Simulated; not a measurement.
# CoN2C2S2, PBEsol +U with spin-orbit coupling: a self-consistent calculation at fixed positions

Program: an electronic-structure code (development build), plane waves with its own PAW datasets. The cell is strained, with displaced atoms. It was generated, and needn't be a real material.

## Input

Lengths are in Å, energies in eV and positions fractional. Keys for the starting density, mixing and convergence are left out.

```yaml
crystal:
  lattice:
    - [0.003171, 3.669174, -0.00426]
    - [5.246965, -1.830051, 0.003204]
    - [1.717716, 0.008251, -5.836641]
  atoms:
    - { symbol: Co, position: [0.016657, 0.999081, 0.021166], spin: 3, spin_axis: [0.00086, 1.0, -0.00116] }
    - { symbol: "N", position: [0.858138, 0.737835, 0.812369] }
    - { symbol: "N", position: [0.121254, 0.285168, 0.179748] }
    - { symbol: C, position: [0.763175, 0.522777, 0.775417] }
    - { symbol: C, position: [0.27393, 0.485053, 0.222982] }
    - { symbol: S, position: [0.624825, 0.246866, 0.736479] }
    - { symbol: S, position: [0.347622, 0.741129, 0.26005] }
kpoints:
  mp_grid: { grid: [5, 4, 3], shift: [0.0, 0.0, 0.5] }
magnetization:
  noncollinear: true
  spin_orbit: true
scf:
  occupations: { method: fermi_dirac }
hamiltonian:
  pseudopotentials: { kind: paw_fr }
  xc: pbesol
  hubbard:
    projectors: all-electron-ortho-atomic
    sites: [{ species: Co, l: d, u_eff: 2.35 }]
basis:
  ecutwfc: 420
```

## Result

- Free energy: -8108.8180 eV per cell, -1158.4026 eV per atom (its zero depends on the PAW datasets)
- Energy extrapolated to zero smearing: -8108.8168 eV per cell
- Valence electrons: 47
- k-points at the start of the run: 60
- Spin: spinor wavefunctions
- Total spin moment of the cell: about (-2.5, 0.2, 1.6) μB

Electrons near each atom are the smooth valence density's integral over a sphere (radii in Å: Co 1.39, N 1.02, C 1.06, S 1.32). The spheres may overlap, only waves up to 11 Å⁻¹ are summed, and the values aren't ionic charges. The spin moments are the program's own, under a smooth weight round each atom that overlaps its neighbours', so an atom can show some of a neighbour's spin and they needn't add up to the total.

| Atom | Electrons | Spin moment (x, y, z), μB |
|---|---|---|
| Co 1 | 16.36 | -2.01, 0.17, 1.27 |
| N 2 | 5.21 | -0.12, 0.01, 0.07 |
| N 3 | 5.35 | -0.16, 0.01, 0.10 |
| C 4 | 4.88 | -0.05, 0.00, 0.03 |
| C 5 | 5.24 | -0.06, 0.01, 0.04 |
| S 6 | 5.88 | -0.08, 0.01, 0.05 |
| S 7 | 6.15 | -0.09, 0.01, 0.05 |

Eigenvalues of the Hubbard occupation matrices (spin and orbital together):

- Co 1 3d: 0.07 0.22 0.23 0.96 0.98 0.98 0.99 0.99 0.99 1.00

Long-wave Fourier components of the smooth valence density, as its integral over the cell times exp(-iG·r), in electrons:

| h k l | d, Å | Re | Im |
|---|---|---|---|
| 0 0 1 | 5.837 | 19.3 | -1.93 |
| 0 1 0 | 5.035 | 7.14 | 0.33 |
| 0 1 1 | 4.490 | 12.7 | -1.01 |
| 1 0 0 | 3.449 | 14.0 | -1.42 |
| 1 -1 0 | 3.446 | 13.8 | -1.05 |
| 0 1 -1 | 3.371 | 12.8 | 1.05 |
| 1 0 1 | 3.107 | 1.09 | -3.13 |
| 1 -1 -1 | 3.099 | 1.78 | 0.18 |
| 0 0 2 | 2.918 | -1.44 | -3.63 |
| 0 1 2 | 2.906 | 11.1 | -3.16 |
| 1 -1 1 | 2.852 | 25.4 | -2.08 |
| 1 0 -1 | 2.848 | 26.1 | 0.34 |
| 0 2 1 | 2.593 | 12.3 | -1.39 |
| 0 2 0 | 2.518 | 5.59 | 0.46 |

This state isn't known to be the ground state.
